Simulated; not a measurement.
# B2O6Ti2, r2SCAN: a self-consistent calculation at fixed positions

Program: an electronic-structure code (development build), plane waves with its own PAW datasets. The cell is a known structure type with other elements put in, then strained and with its atoms displaced. It was generated, and needn't be a real material.

## Input

Lengths are in Å, energies in eV and positions fractional. Keys for the starting density, mixing and convergence are left out.

```yaml
crystal:
  lattice:
    - [2.246444, 3.965792, -0.022921]
    - [-2.449918, 4.083267, -0.089794]
    - [0.137626, -2.750947, 4.809078]
  atoms:
    - { symbol: B, position: [0.245291, 0.255105, 0.748887] }
    - { symbol: B, position: [0.739863, 0.749338, 0.255591] }
    - { symbol: O, position: [0.959061, 0.252316, 0.74795] }
    - { symbol: O, position: [0.53945, 0.958909, 0.747983] }
    - { symbol: O, position: [0.239223, 0.54686, 0.734912] }
    - { symbol: O, position: [0.049305, 0.74693, 0.239825] }
    - { symbol: O, position: [0.460666, 0.063468, 0.258722] }
    - { symbol: O, position: [0.735445, 0.490325, 0.259858] }
    - { symbol: Ti, position: [0.005686, 0.991702, 0.004942] }
    - { symbol: Ti, position: [0.481063, 0.50476, 0.499201] }
kpoints:
  mp_grid: { grid: [5, 5, 4], shift: [0.5, 0.5, 0.0] }
magnetization:
  spin_polarized: false
scf:
  occupations: { method: fermi_dirac }
  lower_state_search: "off"
hamiltonian:
  pseudopotentials: { kind: paw }
  xc: r2scan
basis:
  ecutwfc: 500
```

## Result

- Free energy: -8744.9691 eV per cell, -874.4969 eV per atom (its zero depends on the PAW datasets)
- Energy extrapolated to zero smearing: -8744.8278 eV per cell
- Valence electrons: 66
- k-points at the start of the run: 51
- Spin: not polarised

Electrons near each atom are the smooth valence density's integral over a sphere (radii in Å: B 1.15, O 0.95, Ti 1.40). The spheres may overlap, only waves up to 11 Å⁻¹ are summed, and the values aren't ionic charges.

| Atom | Electrons |
|---|---|
| B 1 | 5.44 |
| B 2 | 5.53 |
| O 3 | 5.99 |
| O 4 | 5.96 |
| O 5 | 5.97 |
| O 6 | 5.92 |
| O 7 | 5.97 |
| O 8 | 6.06 |
| Ti 9 | 11.28 |
| Ti 10 | 11.58 |

Long-wave Fourier components of the smooth valence density, as its integral over the cell times exp(-iG·r), in electrons:

| h k l | d, Å | Re | Im |
|---|---|---|---|
| 0 0 1 | 4.769 | -1.02 | -0.32 |
| 0 1 0 | 3.938 | -0.57 | 1.21 |
| 1 1 -1 | 3.897 | -0.23 | -0.19 |
| 1 0 0 | 3.832 | -0.18 | -1.56 |
| 0 1 -1 | 3.646 | 8.78 | 0.25 |
| 1 1 0 | 3.464 | 7.77 | 1.27 |
| 1 0 -1 | 3.454 | 9.03 | -0.07 |
| 1 1 -2 | 2.709 | 18.1 | 1.44 |
| 1 0 1 | 2.670 | 19.4 | 1.27 |
| 0 1 1 | 2.657 | 19.5 | 0.66 |
| 0 1 -2 | 2.398 | -0.39 | 0.09 |
| 0 0 2 | 2.384 | -12.3 | -0.77 |
| 1 2 -1 | 2.378 | 1.59 | 2.67 |
| 1 -1 0 | 2.345 | 3.25 | -0.20 |

This state isn't known to be the ground state.
